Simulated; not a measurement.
# Na2S4Sb2, r2SCAN with spin-orbit coupling: a self-consistent calculation at fixed positions

Program: an electronic-structure code (development build), plane waves with its own PAW datasets. The cell is strained, with displaced atoms. It was generated, and needn't be a real material.

## Input

Lengths are in Å, energies in eV and positions fractional. Keys for the starting density, mixing and convergence are left out.

```yaml
crystal:
  lattice:
    - [5.689385, -0.117698, 0.186165]
    - [-0.124588, 5.97115, -0.116056]
    - [-2.42023, -2.851415, 5.86669]
  atoms:
    - { symbol: Na, position: [0.379339, 0.6267, 0.746993] }
    - { symbol: Na, position: [0.641299, 0.360518, 0.252817] }
    - { symbol: S, position: [0.306246, 0.118884, 0.733254] }
    - { symbol: S, position: [0.690548, 0.871587, 0.263353] }
    - { symbol: Sb, position: [0.108378, 0.887029, 0.242811] }
    - { symbol: Sb, position: [0.892922, 0.088244, 0.734136] }
    - { symbol: S, position: [0.133082, 0.317113, 0.250556] }
    - { symbol: S, position: [0.866857, 0.68731, 0.754085] }
kpoints:
  mp_grid: { grid: [4, 4, 3], shift: [0.5, 0.5, 0.0] }
magnetization:
  noncollinear: true
  spin_orbit: true
scf:
  occupations: { method: gaussian, width: 0.2673 }
hamiltonian:
  pseudopotentials: { kind: paw_fr }
  xc: r2scan
basis:
  ecutwfc: 500
```

## Result

- Free energy: -19581.9239 eV per cell, -2447.7405 eV per atom (its zero depends on the PAW datasets)
- Energy extrapolated to zero smearing: -19581.9239 eV per cell
- Valence electrons: 72
- k-points at the start of the run: 24
- Spin: spinor wavefunctions, with every site's spin moment under 0.01 μB

Electrons near each atom are the smooth valence density's integral over a sphere (radii in Å: Na 1.40, S 1.32, Sb 1.40). The spheres may overlap, only waves up to 11 Å⁻¹ are summed, and the values aren't ionic charges.

| Atom | Electrons |
|---|---|
| Na 1 | 8.23 |
| Na 2 | 8.22 |
| S 3 | 5.35 |
| S 4 | 5.33 |
| Sb 5 | 12.91 |
| Sb 6 | 13.00 |
| S 7 | 5.27 |
| S 8 | 5.31 |

Long-wave Fourier components of the smooth valence density, as the integral over the cell of the density times exp(-iG·r), in electrons:

| h k l | d, Å | Re | Im |
|---|---|---|---|
| 0 0 1 | 5.887 | -1.81 | -0.05 |
| 0 1 -1 | 5.332 | -1.52 | 0.23 |
| 0 1 0 | 5.315 | 11.9 | 1.29 |
| 1 0 0 | 5.301 | 11.2 | 0.57 |
| 1 0 -1 | 4.928 | 1.78 | -0.24 |
| 1 -1 0 | 4.196 | 10.9 | -0.30 |
| 1 1 -1 | 4.026 | -0.22 | -0.07 |
| 1 -1 1 | 3.540 | -21.1 | 1.58 |
| 1 1 0 | 3.426 | 21.3 | 0.92 |
| 1 0 1 | 3.377 | -0.61 | -1.30 |
| 1 -1 -1 | 3.307 | 20.2 | -4.20 |
| 0 1 -2 | 3.285 | -6.63 | 1.32 |
| 0 1 1 | 3.273 | -1.23 | 1.53 |
| 1 1 -2 | 3.229 | -20.8 | 1.88 |

This state isn't known to be the ground state.
